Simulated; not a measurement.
# Fe4C4O12, PBE +U: a self-consistent calculation at fixed positions

Program: an electronic-structure code (development build), plane waves with its own PAW datasets. The cell matches entry 2104757 of the Crystallography Open Database, at 1.033 times its volume per atom.

## Input

Lengths are in Å, energies in eV and positions fractional. Keys for the starting density, mixing and convergence are left out.

```yaml
crystal:
  lattice:
    - [2.36904621, 1.36776182, 5.18413555]
    - [-4.73809241, 2.73552363, 10.3682711]
    - [0.0, -2.73553374, 5.18413555]
  atoms:
    - { symbol: Fe, position: [0.0, 0.0, 0.0], spin: 4.0 }
    - { symbol: Fe, position: [0.0, 0.5, 0.0], spin: 4.0 }
    - { symbol: Fe, position: [0.5, 0.25, 0.5], spin: 4.0 }
    - { symbol: Fe, position: [0.5, 0.75, 0.5], spin: 4.0 }
    - { symbol: C, position: [0.25, 0.125, 0.25] }
    - { symbol: C, position: [0.25, 0.625, 0.25] }
    - { symbol: C, position: [0.75, 0.375, 0.75] }
    - { symbol: C, position: [0.75, 0.875, 0.75] }
    - { symbol: O, position: [0.52427, 0.487865, 0.25] }
    - { symbol: O, position: [0.52427, 0.987865, 0.25] }
    - { symbol: O, position: [0.25, 0.262135, 0.97573] }
    - { symbol: O, position: [0.25, 0.762135, 0.97573] }
    - { symbol: O, position: [0.97573, 0.125, 0.52427] }
    - { symbol: O, position: [0.97573, 0.625, 0.52427] }
    - { symbol: O, position: [0.47573, 0.012135, 0.75] }
    - { symbol: O, position: [0.47573, 0.512135, 0.75] }
    - { symbol: O, position: [0.75, 0.237865, 0.02427] }
    - { symbol: O, position: [0.75, 0.737865, 0.02427] }
    - { symbol: O, position: [0.02427, 0.375, 0.47573] }
    - { symbol: O, position: [0.02427, 0.875, 0.47573] }
kpoints:
  mp_grid: { grid: [5, 3, 5], shift: [0.0, 0.0, 0.0] }
magnetization:
  spin_polarized: true
scf:
  occupations: { method: fermi_dirac }
  lower_state_search: full
hamiltonian:
  pseudopotentials: { kind: paw }
  xc: pbe
  hubbard:
    projectors: all-electron-ortho-atomic
    sites: [{ species: Fe, l: d, u_eff: 2.97 }]
basis:
  ecutwfc: 420
```

## Result

- Free energy: -25726.8233 eV per cell, -1286.3412 eV per atom (its zero depends on the PAW datasets)
- Energy extrapolated to zero smearing: -25726.8233 eV per cell
- Valence electrons: 152
- k-points at the start of the run: 38 (the crystal's symmetry wasn't imposed)
- Spin: collinear
- Total spin moment of the cell: about 0.0 μB

Electrons near each atom are the smooth valence density's integral over a sphere (radii in Å: Fe 1.40, C 1.06, O 0.95). The spheres may overlap, only waves up to 11 Å⁻¹ are summed, and the values aren't ionic charges. The spin moments are the program's own, from other spheres that don't overlap.

| Atom | Electrons | Spin moment, μB |
|---|---|---|
| Fe 1 | 15.17 | -3.47 |
| Fe 2 | 15.17 | -3.47 |
| Fe 3 | 15.17 | 3.47 |
| Fe 4 | 15.17 | 3.47 |
| C 5 | 5.80 | 0.00 |
| C 6 | 5.80 | 0.00 |
| C 7 | 5.80 | 0.00 |
| C 8 | 5.80 | 0.00 |
| O 9 | 5.95 | 0.00 |
| O 10 | 5.95 | 0.00 |
| O 11 | 5.95 | 0.00 |
| O 12 | 5.95 | 0.00 |
| O 13 | 5.95 | 0.00 |
| O 14 | 5.95 | 0.00 |
| O 15 | 5.95 | 0.00 |
| O 16 | 5.95 | 0.00 |
| O 17 | 5.95 | 0.00 |
| O 18 | 5.95 | 0.00 |
| O 19 | 5.95 | 0.00 |
| O 20 | 5.95 | 0.00 |

Long-wave Fourier components of the smooth valence density, as its integral over the cell times exp(-iG·r), in electrons:

| h k l | d, Å | Re | Im |
|---|---|---|---|
| 0 2 1 | 3.629 | 26.1 | 0.00 |
| 1 0 1 | 3.629 | 26.0 | 0.00 |
| 1 2 0 | 3.629 | 26.1 | 0.00 |
| 2 2 1 | 2.822 | 62.9 | 0.00 |
| 1 4 1 | 2.822 | 63.2 | 0.00 |
| 1 2 2 | 2.822 | 62.9 | 0.00 |
| 2 4 2 | 2.592 | -13.3 | 0.00 |
| 1 4 2 | 2.479 | -0.28 | 0.00 |
| 2 4 1 | 2.479 | 0.28 | 0.00 |
| 1 -2 0 | 2.369 | 25.9 | 0.00 |
| 1 0 -1 | 2.369 | 26.0 | 0.00 |
| 0 2 -1 | 2.369 | 25.9 | 0.00 |
| 2 0 1 | 2.155 | -30.3 | 0.00 |
| 0 4 1 | 2.155 | 30.2 | 0.00 |

This state isn't known to be the ground state.
